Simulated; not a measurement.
# Au4BP, PBE: a self-consistent calculation at fixed positions

Program: an electronic-structure code (development build), plane waves with its own PAW datasets. The cell is a known structure type with other elements put in, at an estimated volume. It was generated, and needn't be a real material.

## Input

Lengths are in Å, energies in eV and positions fractional. Keys for the starting density, mixing and convergence are left out.

```yaml
crystal:
  lattice:
    - [0.0, 5.127587, 0.0]
    - [5.469426, 0.0, 0.0]
    - [2.734713, 2.563793, -4.414608]
  atoms:
    - { symbol: Au, position: [0.405, 0.315, 0.77] }
    - { symbol: Au, position: [0.825, 0.915, 0.77] }
    - { symbol: Au, position: [0.595, 0.085, 0.23] }
    - { symbol: Au, position: [0.175, 0.685, 0.23] }
    - { symbol: B, position: [0.5, 0.0, 0.0] }
    - { symbol: P, position: [0.0, 0.0, 0.0] }
kpoints:
  mp_grid: { grid: [4, 4, 4], shift: [0.0, 0.0, 0.5] }
magnetization:
  spin_polarized: false
scf:
  occupations: { method: fermi_dirac }
  lower_state_search: "off"
hamiltonian:
  pseudopotentials: { kind: paw }
  xc: pbe
basis:
  ecutwfc: 420
```

## Result

- Free energy: -53500.5749 eV per cell, -8916.7625 eV per atom (its zero depends on the PAW datasets)
- Energy extrapolated to zero smearing: -53500.5506 eV per cell
- Valence electrons: 84
- k-points at the start of the run: 17
- Spin: not polarised

Electrons near each atom are the smooth valence density's integral over a sphere (radii in Å: Au 1.40, B 1.15, P 1.39). The spheres may overlap, only waves up to 11 Å⁻¹ are summed, and the values aren't ionic charges.

| Atom | Electrons |
|---|---|
| Au 1 | 18.28 |
| Au 2 | 18.28 |
| Au 3 | 18.28 |
| Au 4 | 18.28 |
| B 5 | 4.81 |
| P 6 | 6.51 |

Long-wave Fourier components of the smooth valence density, as its integral over the cell times exp(-iG·r), in electrons:

| h k l | d, Å | Re | Im |
|---|---|---|---|
| 0 1 0 | 4.650 | 19.6 | 0.00 |
| 0 1 1 | 4.650 | 19.6 | 0.00 |
| 1 0 0 | 4.434 | -10.2 | 0.00 |
| 1 0 1 | 4.434 | -10.2 | 0.00 |
| 0 0 1 | 4.415 | 12.8 | 0.00 |
| 1 1 1 | 3.741 | -3.50 | 0.00 |
| 1 -1 0 | 3.741 | -3.50 | 0.00 |
| 1 1 0 | 2.854 | -0.19 | 40.5 |
| 1 -1 -1 | 2.854 | -0.19 | -40.5 |
| 1 1 2 | 2.854 | -0.19 | -40.5 |
| 1 -1 1 | 2.854 | -0.19 | 40.5 |
| 0 2 1 | 2.735 | -31.6 | 0.00 |
| 0 1 2 | 2.592 | -4.92 | 0.00 |
| 0 1 -1 | 2.592 | -4.92 | 0.00 |

This state isn't known to be the ground state.
